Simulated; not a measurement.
# Ce2Hg4, r2SCAN: a self-consistent calculation at fixed positions

Program: an electronic-structure code (development build), plane waves with its own PAW datasets. The cell is a known structure type with other elements put in, at an estimated volume. It was generated, and needn't be a real material.

## Input

Lengths are in Å, energies in eV and positions fractional. Keys for the starting density, mixing and convergence are left out.

```yaml
crystal:
  lattice:
    - [2.41401098, 4.18118473, 0.0]
    - [-2.41401098, 4.18118473, 0.0]
    - [0.0, 0.0, 7.44728772]
  atoms:
    - { symbol: Ce, position: [0.0, 0.0, 0.25] }
    - { symbol: Ce, position: [0.0, 0.0, 0.75] }
    - { symbol: Hg, position: [0.3333, 0.3334, 0.46] }
    - { symbol: Hg, position: [0.6666, 0.6667, 0.96] }
    - { symbol: Hg, position: [0.3333, 0.3334, 0.04] }
    - { symbol: Hg, position: [0.6667, 0.6667, 0.54] }
kpoints:
  mp_grid: { grid: [4, 4, 3], shift: [0.0, 0.0, 0.5] }
magnetization:
  spin_polarized: true
scf:
  occupations: { method: fermi_dirac }
hamiltonian:
  pseudopotentials: { kind: paw }
  xc: r2scan
basis:
  ecutwfc: 500
```

## Result

- Free energy: -68493.6574 eV per cell, -11415.6096 eV per atom (its zero depends on the PAW datasets)
- Energy extrapolated to zero smearing: -68493.5564 eV per cell
- Valence electrons: 104
- k-points at the start of the run: 26 (the crystal's symmetry wasn't imposed)
- Spin: collinear
- Total spin moment of the cell: about 2.8 μB

Electrons near each atom are the smooth valence density's integral over a sphere (radii in Å: Ce 1.40, Hg 1.40). The spheres may overlap, only waves up to 11 Å⁻¹ are summed, and the values aren't ionic charges. The spin moments are the program's own, from other spheres that don't overlap.

| Atom | Electrons | Spin moment, μB |
|---|---|---|
| Ce 1 | 9.32 | 1.10 |
| Ce 2 | 9.32 | 1.10 |
| Hg 3 | 18.75 | 0.02 |
| Hg 4 | 18.75 | 0.02 |
| Hg 5 | 18.75 | 0.02 |
| Hg 6 | 18.75 | 0.02 |

Long-wave Fourier components of the smooth valence density, as the integral over the cell of the density times exp(-iG·r), in electrons:

| h k l | d, Å | Re | Im |
|---|---|---|---|
| 0 1 0 | 4.181 | -17.0 | 0.01 |
| 1 0 0 | 4.181 | -17.0 | 0.00 |
| 1 1 0 | 4.181 | -17.0 | 0.00 |
| 0 0 2 | 3.724 | 38.8 | 0.01 |
| 0 1 1 | 3.646 | -12.4 | 0.00 |
| 0 1 -1 | 3.646 | 12.4 | -0.01 |
| 1 0 1 | 3.646 | -12.5 | -0.01 |
| 1 0 -1 | 3.646 | 12.4 | -0.01 |
| 1 1 1 | 3.646 | 12.5 | 0.00 |
| 1 1 -1 | 3.646 | -12.4 | 0.00 |
| 0 1 2 | 2.781 | -28.4 | 0.02 |
| 0 1 -2 | 2.781 | -28.4 | 0.00 |
| 1 0 2 | 2.781 | -28.4 | 0.00 |
| 1 0 -2 | 2.781 | -28.4 | -0.01 |

This state isn't known to be the ground state. An open f shell has many self-consistent states, and a run often ends in a higher one.
